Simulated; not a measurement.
# Si2C4Ti6, a composed functional +U: a self-consistent calculation at fixed positions

Program: an electronic-structure code (development build), plane waves with its own PAW datasets. The cell matches entry 1526339 of the Crystallography Open Database, at 0.972 times its volume per atom.

## Input

Lengths are in Å, energies in eV and positions fractional. Keys for the starting density, mixing and convergence are left out.

```yaml
crystal:
  lattice:
    - [3.03676417, 0.0, 0.0]
    - [-1.51838208, 2.62991068, 0.0]
    - [0.0, 0.0, 17.47026037]
  atoms:
    - { symbol: Si, position: [0.0, 0.0, 0.25] }
    - { symbol: Si, position: [0.0, 0.0, 0.75] }
    - { symbol: C, position: [0.3333, 0.6667, 0.57244] }
    - { symbol: C, position: [0.6666, 0.3333, 0.07244] }
    - { symbol: C, position: [0.3333, 0.6667, 0.92756] }
    - { symbol: C, position: [0.6667, 0.3334, 0.42756] }
    - { symbol: Ti, position: [0.3333, 0.6667, 0.1348], spin: 1.0 }
    - { symbol: Ti, position: [0.6666, 0.3333, 0.6348], spin: 1.0 }
    - { symbol: Ti, position: [0.3333, 0.6667, 0.3652], spin: 1.0 }
    - { symbol: Ti, position: [0.6667, 0.3334, 0.8652], spin: 1.0 }
    - { symbol: Ti, position: [0.0, 0.0, 0.0], spin: 1.0 }
    - { symbol: Ti, position: [0.0, 0.0, 0.5], spin: 1.0 }
kpoints:
  mp_grid: { grid: [7, 7, 1], shift: [0.0, 0.0, 0.5] }
magnetization:
  spin_polarized: true
scf:
  occupations: { method: fermi_dirac }
  lower_state_search: "off"
hamiltonian:
  pseudopotentials: { kind: paw }
  xc:
    exchange: { pbe: { weight: 1.0, kappa: 0.471, mu: 0.1384 } }
    correlation: { pbe: 1.0 }
  hubbard:
    projectors: all-electron-ortho-atomic
    sites: [{ species: Ti, l: d, u_eff: 6.19 }]
basis:
  ecutwfc: 420
```

## Result

- Free energy: -17034.1269 eV per cell, -1419.5106 eV per atom (its zero depends on the PAW datasets)
- Energy extrapolated to zero smearing: -17034.0830 eV per cell
- Valence electrons: 96
- k-points at the start of the run: 16
- Spin: collinear
- Total spin moment of the cell: about 1.5 μB

Electrons near each atom are the smooth valence density's integral over a sphere (radii in Å: Si 1.40, C 1.06, Ti 1.40). The spheres may overlap, only waves up to 11 Å⁻¹ are summed, and the values aren't ionic charges. The spin moments are the program's own, from other spheres that don't overlap.

| Atom | Electrons | Spin moment, μB |
|---|---|---|
| Si 1 | 3.44 | -0.01 |
| Si 2 | 3.44 | -0.01 |
| C 3 | 4.11 | -0.07 |
| C 4 | 4.11 | -0.07 |
| C 5 | 4.11 | -0.07 |
| C 6 | 4.11 | -0.07 |
| Ti 7 | 11.46 | 0.26 |
| Ti 8 | 11.46 | 0.26 |
| Ti 9 | 11.46 | 0.26 |
| Ti 10 | 11.46 | 0.26 |
| Ti 11 | 11.56 | 0.06 |
| Ti 12 | 11.56 | 0.06 |

Long-wave Fourier components of the smooth valence density, as its integral over the cell times exp(-iG·r), in electrons:

| h k l | d, Å | Re | Im |
|---|---|---|---|
| 0 0 2 | 8.735 | 19.2 | 0.00 |
| 0 0 4 | 4.368 | -16.0 | 0.00 |
| 0 0 6 | 2.912 | 13.6 | 0.00 |
| 1 -1 0 | 2.630 | -2.83 | -0.01 |
| 0 1 0 | 2.630 | -2.83 | 0.00 |
| 1 0 0 | 2.630 | -2.83 | 0.00 |
| 1 -1 1 | 2.601 | 13.4 | 0.00 |
| 1 -1 -1 | 2.601 | -13.4 | 0.00 |
| 0 1 1 | 2.601 | 13.4 | 0.00 |
| 0 1 -1 | 2.601 | -13.4 | 0.00 |
| 1 0 1 | 2.601 | -13.4 | 0.00 |
| 1 0 -1 | 2.601 | 13.4 | 0.00 |
| 1 -1 2 | 2.518 | 10.3 | 0.00 |
| 1 -1 -2 | 2.518 | 10.3 | 0.00 |

This state isn't known to be the ground state.
